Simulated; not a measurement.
# S4Nb2Na2Au2Y2O4, a composed functional: a self-consistent calculation at fixed positions

Program: an electronic-structure code (development build), plane waves with its own PAW datasets. The cell is a stack of two films. It was generated, and needn't be a real material.

## Input

Lengths are in Å, energies in eV and positions fractional. Keys for the starting density, mixing and convergence are left out.

```yaml
crystal:
  lattice:
    - [3.44938, -0.007517, -0.035798]
    - [1.718178, 3.070113, -0.016628]
    - [-0.286721, 0.011754, 27.469276]
  atoms:
    - { symbol: S, position: [0.944251, 0.354204, 0.280757] }
    - { symbol: S, position: [0.244508, 0.722238, 0.037795] }
    - { symbol: S, position: [0.906897, 0.401224, 0.394279] }
    - { symbol: S, position: [0.187031, 0.745499, 0.140674] }
    - { symbol: Nb, position: [0.554243, 0.08973, 0.340737] }
    - { symbol: Nb, position: [0.635068, 0.035631, 0.08891] }
    - { symbol: Na, position: [0.56091, 0.125601, 0.206352] }
    - { symbol: Na, position: [0.593058, 0.12659, 0.457204] }
    - { symbol: Au, position: [0.084159, 0.493428, 0.554668] }
    - { symbol: Au, position: [0.314428, 0.929494, 0.790886] }
    - { symbol: "Y", position: [0.66155, 0.242112, 0.908565] }
    - { symbol: "Y", position: [0.696653, 0.164278, 0.680665] }
    - { symbol: O, position: [0.052853, 0.460349, 0.934584] }
    - { symbol: O, position: [0.366531, 0.890136, 0.709592] }
    - { symbol: O, position: [0.043498, 0.547511, 0.635061] }
    - { symbol: O, position: [0.351612, 0.855305, 0.867309] }
kpoints:
  mp_grid: { grid: [6, 6, 1], shift: [0.0, 0.5, 0.0] }
magnetization:
  spin_polarized: false
scf:
  occupations: { method: fermi_dirac, width: 0.0448 }
  lower_state_search: "off"
hamiltonian:
  pseudopotentials: { kind: paw }
  xc: { exchange: { b88: 0.14, pbe: 0.86 }, correlation: lyp }
basis:
  ecutwfc: 420
```

## Result

- Free energy: -51962.0373 eV per cell, -3247.6273 eV per atom (its zero depends on the PAW datasets)
- Energy extrapolated to zero smearing: -51962.0093 eV per cell
- Valence electrons: 152
- k-points at the start of the run: 18
- Spin: not polarised

Electrons near each atom are the smooth valence density's integral over a sphere (radii in Å: S 1.32, Nb 1.40, Na 1.40, Au 1.40, Y 1.40, O 0.95). The spheres may overlap, only waves up to 11 Å⁻¹ are summed, and the values aren't ionic charges.

| Atom | Electrons |
|---|---|
| S 1 | 5.44 |
| S 2 | 5.48 |
| S 3 | 5.60 |
| S 4 | 5.73 |
| Nb 5 | 11.35 |
| Nb 6 | 11.65 |
| Na 7 | 8.42 |
| Na 8 | 8.40 |
| Au 9 | 17.58 |
| Au 10 | 17.67 |
| Y 11 | 9.44 |
| Y 12 | 9.22 |
| O 13 | 5.80 |
| O 14 | 5.79 |
| O 15 | 5.63 |
| O 16 | 5.66 |

Long-wave Fourier components of the smooth valence density, as its integral over the cell times exp(-iG·r), in electrons:

| h k l | d, Å | Re | Im |
|---|---|---|---|
| 0 0 1 | 27.465 | -2.89 | 13.4 |
| 0 0 2 | 13.732 | -6.34 | -0.07 |
| 0 0 3 | 9.155 | -4.53 | -2.51 |
| 0 0 4 | 6.866 | -13.3 | -10.8 |
| 0 0 5 | 5.493 | -10.9 | 10.5 |
| 0 0 6 | 4.577 | -10.7 | -7.00 |
| 0 0 7 | 3.924 | -17.3 | 4.94 |
| 0 0 8 | 3.433 | -30.5 | -6.54 |
| 0 1 0 | 3.074 | 16.9 | -11.9 |
| 0 1 1 | 3.055 | -0.19 | 7.30 |
| 0 1 -1 | 3.054 | 27.4 | 10.7 |
| 0 0 9 | 3.052 | 30.7 | -11.8 |
| 1 0 0 | 3.013 | -12.7 | -6.08 |
| 1 1 0 | 3.002 | -17.5 | 15.4 |

This state isn't known to be the ground state.
